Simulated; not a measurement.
# O4I2Bi2Ba2, PBE: a self-consistent calculation at fixed positions

Program: an electronic-structure code (development build), plane waves with its own PAW datasets. The cell matches entry 1533337 of the Crystallography Open Database, at 1.020 times its volume per atom.

## Input

Lengths are in Å, energies in eV and positions fractional. Keys for the starting density, mixing and convergence are left out.

```yaml
crystal:
  lattice:
    - [6.089033, 0.0, 0.0]
    - [3.044516, -7.057367, 0.0]
    - [0.0, 0.0, -5.859532]
  atoms:
    - { symbol: O, position: [0.251, 0.0, 0.0] }
    - { symbol: O, position: [0.749, 0.0, 0.5] }
    - { symbol: O, position: [0.749, 0.0, 0.0] }
    - { symbol: O, position: [0.251, 0.0, 0.5] }
    - { symbol: I, position: [0.748, 0.504, 0.75] }
    - { symbol: I, position: [0.252, 0.496, 0.25] }
    - { symbol: Bi, position: [0.0689, 0.8622, 0.75] }
    - { symbol: Bi, position: [0.9311, 0.1378, 0.25] }
    - { symbol: Ba, position: [0.3971, 0.2058, 0.75] }
    - { symbol: Ba, position: [0.6029, 0.7942, 0.25] }
kpoints:
  mp_grid: { grid: [3, 3, 3], shift: [0.0, 0.5, 0.0] }
magnetization:
  spin_polarized: false
scf:
  occupations: { method: fermi_dirac }
  lower_state_search: "off"
hamiltonian:
  pseudopotentials: { kind: paw }
  xc: pbe
basis:
  ecutwfc: 420
```

## Result

- Free energy: -53995.5786 eV per cell, -5399.5579 eV per atom (its zero depends on the PAW datasets)
- Energy extrapolated to zero smearing: -53995.5786 eV per cell
- Valence electrons: 108
- k-points at the start of the run: 8
- Spin: not polarised

Electrons near each atom are the smooth valence density's integral over a sphere (radii in Å: O 0.95, I 1.40, Bi 1.40, Ba 1.40). The spheres may overlap, only waves up to 11 Å⁻¹ are summed, and the values aren't ionic charges.

| Atom | Electrons |
|---|---|
| O 1 | 5.60 |
| O 2 | 5.60 |
| O 3 | 5.60 |
| O 4 | 5.60 |
| I 5 | 15.14 |
| I 6 | 15.14 |
| Bi 7 | 12.63 |
| Bi 8 | 12.63 |
| Ba 9 | 7.43 |
| Ba 10 | 7.43 |

Long-wave Fourier components of the smooth valence density, as the integral over the cell of the density times exp(-iG·r), in electrons:

| h k l | d, Å | Re | Im |
|---|---|---|---|
| 0 1 0 | 7.057 | 13.7 | 0.00 |
| 1 0 0 | 5.591 | 9.92 | 0.00 |
| 1 1 0 | 5.591 | 9.92 | 0.00 |
| 0 1 1 | 4.508 | -5.63 | 0.00 |
| 0 1 -1 | 4.508 | 5.63 | 0.00 |
| 1 0 1 | 4.045 | -10.2 | 0.00 |
| 1 0 -1 | 4.045 | 10.2 | 0.00 |
| 1 1 1 | 4.045 | 10.2 | 0.00 |
| 1 1 -1 | 4.045 | -10.2 | 0.00 |
| 1 2 0 | 3.723 | 9.24 | 0.00 |
| 1 -1 0 | 3.723 | 9.24 | 0.00 |
| 0 2 0 | 3.529 | 32.2 | 0.00 |
| 1 2 1 | 3.142 | -44.0 | 0.00 |
| 1 2 -1 | 3.142 | 44.0 | 0.00 |

This state isn't known to be the ground state.
